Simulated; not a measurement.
# Zr4Cu2S8, a composed functional: a self-consistent calculation at fixed positions

Program: an electronic-structure code (development build), plane waves with its own PAW datasets. The cell is strained, with displaced atoms. It was generated, and needn't be a real material.

## Input

Lengths are in Å, energies in eV and positions fractional. Keys for the starting density, mixing and convergence are left out.

```yaml
crystal:
  lattice:
    - [-0.016418, 5.040736, 5.197394]
    - [5.33113, 0.031364, 5.149612]
    - [5.405128, 5.066952, -0.042633]
  atoms:
    - { symbol: Zr, position: [0.602847, 0.612027, 0.659234] }
    - { symbol: Zr, position: [0.12937, 0.65285, 0.598904] }
    - { symbol: Zr, position: [0.661611, 0.630263, 0.105036] }
    - { symbol: Zr, position: [0.633039, 0.103725, 0.631938] }
    - { symbol: Cu, position: [0.986896, 0.00795, 0.000527] }
    - { symbol: Cu, position: [0.294339, 0.159942, 0.363181] }
    - { symbol: S, position: [0.31804, 0.415803, 0.375823] }
    - { symbol: S, position: [0.38338, 0.858492, 0.880095] }
    - { symbol: S, position: [0.399553, 0.374126, 0.877194] }
    - { symbol: S, position: [0.870638, 0.367071, 0.849326] }
    - { symbol: S, position: [0.860137, 0.384153, 0.414039] }
    - { symbol: S, position: [0.875657, 0.844639, 0.875347] }
    - { symbol: S, position: [0.361898, 0.858207, 0.397839] }
    - { symbol: S, position: [0.876731, 0.903407, 0.372484] }
kpoints:
  mp_grid: { grid: [3, 3, 3], shift: [0.0, 0.0, 0.0] }
magnetization:
  spin_polarized: false
scf:
  occupations: { method: fermi_dirac, width: 0.0948 }
  lower_state_search: "off"
hamiltonian:
  pseudopotentials: { kind: paw }
  xc:
    exchange: { pbe: { weight: 1.0, kappa: 0.475, mu: 0.2196 } }
    correlation: lda
basis:
  ecutwfc: 420
```

## Result

- Free energy: -37514.8314 eV per cell, -2679.6308 eV per atom (its zero depends on the PAW datasets)
- Energy extrapolated to zero smearing: -37514.7409 eV per cell
- Valence electrons: 134
- k-points at the start of the run: 14
- Spin: not polarised

Electrons near each atom are the smooth valence density's integral over a sphere (radii in Å: Zr 1.40, Cu 1.40, S 1.32). The spheres may overlap, only waves up to 11 Å⁻¹ are summed, and the values aren't ionic charges.

| Atom | Electrons |
|---|---|
| Zr 1 | 10.35 |
| Zr 2 | 10.27 |
| Zr 3 | 10.13 |
| Zr 4 | 10.05 |
| Cu 5 | 18.75 |
| Cu 6 | 19.14 |
| S 7 | 5.61 |
| S 8 | 5.56 |
| S 9 | 5.49 |
| S 10 | 5.63 |
| S 11 | 5.47 |
| S 12 | 5.76 |
| S 13 | 6.00 |
| S 14 | 5.58 |

Long-wave Fourier components of the smooth valence density, as its integral over the cell times exp(-iG·r), in electrons:

| h k l | d, Å | Re | Im |
|---|---|---|---|
| 0 0 1 | 6.055 | -7.53 | 3.45 |
| 1 0 0 | 6.014 | 0.71 | -1.44 |
| 1 1 1 | 5.992 | 11.4 | 5.00 |
| 0 1 0 | 5.944 | 13.4 | 1.18 |
| 0 1 1 | 5.375 | -1.47 | 1.21 |
| 1 1 0 | 5.194 | 3.27 | -4.12 |
| 1 0 1 | 5.038 | 1.82 | 15.2 |
| 1 0 -1 | 3.768 | 30.2 | 15.7 |
| 1 2 1 | 3.704 | 31.3 | -7.51 |
| 1 1 2 | 3.696 | 22.0 | -11.8 |
| 1 -1 0 | 3.656 | 25.3 | -8.85 |
| 2 1 1 | 3.618 | 27.0 | -13.7 |
| 0 1 -1 | 3.614 | 19.6 | 14.9 |
| 0 1 2 | 3.236 | 33.9 | 17.3 |

This state isn't known to be the ground state.
